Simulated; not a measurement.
# Au3Gd3In3, r2SCAN: a self-consistent calculation at fixed positions

Program: an electronic-structure code (development build), plane waves with its own PAW datasets. The cell is strained, with displaced atoms. It was generated, and needn't be a real material.

## Input

Lengths are in Å, energies in eV and positions fractional. Keys for the starting density, mixing and convergence are left out.

```yaml
crystal:
  lattice:
    - [7.707908, -0.063233, -0.206829]
    - [-3.908716, 6.57787, -0.129267]
    - [-0.106907, -0.138875, 3.870169]
  atoms:
    - { symbol: Au, position: [0.977816, 0.969538, 0.586991] }
    - { symbol: Au, position: [0.352312, 0.667975, 0.936969] }
    - { symbol: Au, position: [0.650808, 0.3012, 0.037089] }
    - { symbol: Gd, position: [0.621007, 0.058622, 0.510928] }
    - { symbol: Gd, position: [0.396721, 0.39236, 0.486665] }
    - { symbol: Gd, position: [0.985043, 0.630705, 0.463311] }
    - { symbol: In, position: [0.268054, 0.015543, 0.953237] }
    - { symbol: In, position: [0.744213, 0.742944, 0.076913] }
    - { symbol: In, position: [0.970252, 0.28176, 0.031558] }
kpoints:
  mp_grid: { grid: [3, 3, 5], shift: [0.0, 0.0, 0.5] }
magnetization:
  spin_polarized: false
scf:
  occupations: { method: fermi_dirac }
  lower_state_search: standard
hamiltonian:
  pseudopotentials: { kind: paw }
  xc: r2scan
basis:
  ecutwfc: 500
```

## Result

- Free energy: -84344.1241 eV per cell, -9371.5693 eV per atom (its zero depends on the PAW datasets)
- Energy extrapolated to zero smearing: -84343.9272 eV per cell
- Valence electrons: 150
- k-points at the start of the run: 23
- Spin: not polarised

Electrons near each atom are the smooth valence density's integral over a sphere (radii in Å: Au 1.40, Gd 1.40, In 1.40). The spheres may overlap, only waves up to 11 Å⁻¹ are summed, and the values aren't ionic charges.

| Atom | Electrons |
|---|---|
| Au 1 | 18.25 |
| Au 2 | 17.94 |
| Au 3 | 18.33 |
| Gd 4 | 16.11 |
| Gd 5 | 15.90 |
| Gd 6 | 16.04 |
| In 7 | 11.82 |
| In 8 | 11.78 |
| In 9 | 11.69 |

Long-wave Fourier components of the smooth valence density, as its integral over the cell times exp(-iG·r), in electrons:

| h k l | d, Å | Re | Im |
|---|---|---|---|
| 1 -1 0 | 6.690 | -1.31 | -6.91 |
| 1 0 0 | 6.577 | -2.07 | 7.56 |
| 0 1 0 | 6.533 | 3.21 | -2.95 |
| 0 0 1 | 3.858 | 2.99 | 3.02 |
| 2 -1 0 | 3.849 | 15.6 | -13.6 |
| 1 -2 0 | 3.823 | 9.26 | -11.5 |
| 1 1 0 | 3.759 | 17.5 | 19.9 |
| 1 0 -1 | 3.456 | -23.9 | -3.23 |
| 0 1 -1 | 3.432 | -4.51 | -13.4 |
| 1 -1 -1 | 3.359 | -7.76 | 2.64 |
| 2 -2 0 | 3.345 | 10.7 | -1.95 |
| 1 -1 1 | 3.326 | -18.0 | 8.71 |
| 2 0 0 | 3.288 | 10.8 | 9.58 |
| 0 2 0 | 3.266 | -2.58 | -5.55 |

This state isn't known to be the ground state.
